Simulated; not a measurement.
# Re8Sc3, r2SCAN: a self-consistent calculation at fixed positions

Program: an electronic-structure code (development build), plane waves with its own PAW datasets. The cell is a crystal's, with a point defect. It was generated, and needn't be a real material.

## Input

Lengths are in Å, energies in eV and positions fractional. Keys for the starting density, mixing and convergence are left out.

```yaml
crystal:
  lattice:
    - [5.199736, -0.138039, -0.10565]
    - [-2.719413, 4.513949, 0.005101]
    - [-0.172215, -0.089827, 8.68319]
  atoms:
    - { symbol: Re, position: [0.99813, 0.001065, 0.009764] }
    - { symbol: Re, position: [0.991771, 0.00087, 0.498899] }
    - { symbol: Sc, position: [0.663536, 0.320815, 0.562593] }
    - { symbol: Sc, position: [0.319676, 0.666348, 0.429111] }
    - { symbol: Sc, position: [0.672408, 0.350614, 0.951464] }
    - { symbol: Re, position: [0.833286, 0.65441, 0.246369] }
    - { symbol: Re, position: [0.165746, 0.845581, 0.749525] }
    - { symbol: Re, position: [0.326118, 0.145908, 0.251612] }
    - { symbol: Re, position: [0.144036, 0.325838, 0.743568] }
    - { symbol: Re, position: [0.827078, 0.160303, 0.244466] }
    - { symbol: Re, position: [0.657993, 0.83225, 0.751599] }
kpoints:
  mp_grid: { grid: [4, 4, 2], shift: [0.0, 0.5, 0.5] }
magnetization:
  spin_polarized: false
scf:
  occupations: { method: fermi_dirac }
  lower_state_search: "off"
hamiltonian:
  pseudopotentials: { kind: paw }
  xc: r2scan
basis:
  ecutwfc: 500
```

## Result

- Free energy: -93467.1647 eV per cell, -8497.0150 eV per atom (its zero depends on the PAW datasets)
- Energy extrapolated to zero smearing: -93467.0536 eV per cell
- Valence electrons: 153
- k-points at the start of the run: 16
- Spin: not polarised

Electrons near each atom are the smooth valence density's integral over a sphere (radii in Å: Re 1.40, Sc 1.40). The spheres may overlap, only waves up to 11 Å⁻¹ are summed, and the values aren't ionic charges.

| Atom | Electrons |
|---|---|
| Re 1 | 13.90 |
| Re 2 | 13.95 |
| Sc 3 | 9.62 |
| Sc 4 | 9.61 |
| Sc 5 | 9.54 |
| Re 6 | 14.03 |
| Re 7 | 13.91 |
| Re 8 | 14.10 |
| Re 9 | 14.02 |
| Re 10 | 13.95 |
| Re 11 | 14.00 |

Long-wave Fourier components of the smooth valence density, as its integral over the cell times exp(-iG·r), in electrons:

| h k l | d, Å | Re | Im |
|---|---|---|---|
| 0 0 1 | 8.676 | -8.63 | 1.59 |
| 1 -1 0 | 4.591 | 18.9 | -7.24 |
| 0 1 0 | 4.439 | 23.1 | -7.07 |
| 1 0 0 | 4.379 | 22.7 | 7.98 |
| 0 0 2 | 4.338 | -26.7 | 2.12 |
| 1 -1 -1 | 4.099 | 16.7 | -6.43 |
| 1 -1 1 | 4.017 | -7.54 | -7.35 |
| 0 1 -1 | 3.989 | 11.9 | -3.63 |
| 1 0 -1 | 3.984 | -6.79 | 8.47 |
| 0 1 1 | 3.916 | -7.07 | -6.37 |
| 1 0 1 | 3.839 | 12.7 | 6.00 |
| 1 -1 -2 | 3.192 | 7.04 | -1.25 |
| 1 0 -2 | 3.155 | -4.28 | 8.59 |
| 0 1 -2 | 3.139 | 6.07 | -1.61 |

This state isn't known to be the ground state.
